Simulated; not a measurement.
# La2Ge4Si2Li, PBE: a self-consistent calculation at fixed positions

Program: an electronic-structure code (development build), plane waves with its own PAW datasets. The cell is strained, with displaced atoms. It was generated, and needn't be a real material.

## Input

Lengths are in Å, energies in eV and positions fractional. Keys for the starting density, mixing and convergence are left out.

```yaml
crystal:
  lattice:
    - [4.130763, 0.001899, 0.000862]
    - [2.060558, -10.484505, -0.001044]
    - [-0.000909, -0.000612, -4.359808]
  atoms:
    - { symbol: La, position: [0.157138, 0.686018, 0.014599] }
    - { symbol: La, position: [0.824172, 0.326485, 0.979535] }
    - { symbol: Ge, position: [0.031184, 0.878801, 0.513302] }
    - { symbol: Ge, position: [0.939868, 0.112193, 0.529373] }
    - { symbol: Ge, position: [0.411437, 0.103568, 0.003961] }
    - { symbol: Ge, position: [0.590601, 0.869884, 0.015702] }
    - { symbol: Si, position: [0.283139, 0.455088, 0.500964] }
    - { symbol: Si, position: [0.695254, 0.573905, 0.498515] }
    - { symbol: Li, position: [0.021933, 0.99761, 0.003194] }
kpoints:
  mp_grid: { grid: [5, 2, 4], shift: [0.5, 0.5, 0.5] }
magnetization:
  spin_polarized: false
scf:
  occupations: { method: fermi_dirac }
  lower_state_search: "off"
hamiltonian:
  pseudopotentials: { kind: paw }
  xc: pbe
basis:
  ecutwfc: 420
```

## Result

- Free energy: -31159.0308 eV per cell, -3462.1145 eV per atom (its zero depends on the PAW datasets)
- Energy extrapolated to zero smearing: -31158.9719 eV per cell
- Valence electrons: 89
- k-points at the start of the run: 20
- Spin: not polarised

Electrons near each atom are the smooth valence density's integral over a sphere (radii in Å: La 1.40, Ge 1.40, Si 1.40, Li 1.40). The spheres may overlap, only waves up to 11 Å⁻¹ are summed, and the values aren't ionic charges.

| Atom | Electrons |
|---|---|
| La 1 | 8.34 |
| La 2 | 8.23 |
| Ge 3 | 12.98 |
| Ge 4 | 12.94 |
| Ge 5 | 13.01 |
| Ge 6 | 13.07 |
| Si 7 | 3.32 |
| Si 8 | 3.32 |
| Li 9 | 3.79 |

Long-wave Fourier components of the smooth valence density, as its integral over the cell times exp(-iG·r), in electrons:

| h k l | d, Å | Re | Im |
|---|---|---|---|
| 0 1 0 | 10.486 | 27.6 | 3.25 |
| 0 2 0 | 5.243 | 1.59 | 0.65 |
| 0 0 1 | 4.360 | 11.1 | 1.84 |
| 1 0 0 | 4.054 | 9.57 | 1.96 |
| 1 1 0 | 4.052 | 6.76 | 0.62 |
| 0 1 1 | 4.026 | 3.48 | 1.86 |
| 0 1 -1 | 4.025 | -1.63 | -0.31 |
| 1 -1 0 | 3.558 | -0.76 | 0.17 |
| 1 2 0 | 3.555 | -11.4 | -1.10 |
| 0 3 0 | 3.495 | -13.9 | -4.83 |
| 0 2 1 | 3.353 | -5.10 | 1.16 |
| 0 2 -1 | 3.352 | -6.94 | 0.65 |
| 1 0 -1 | 2.969 | -27.1 | -4.99 |
| 1 1 -1 | 2.969 | -30.0 | -7.25 |

This state isn't known to be the ground state.
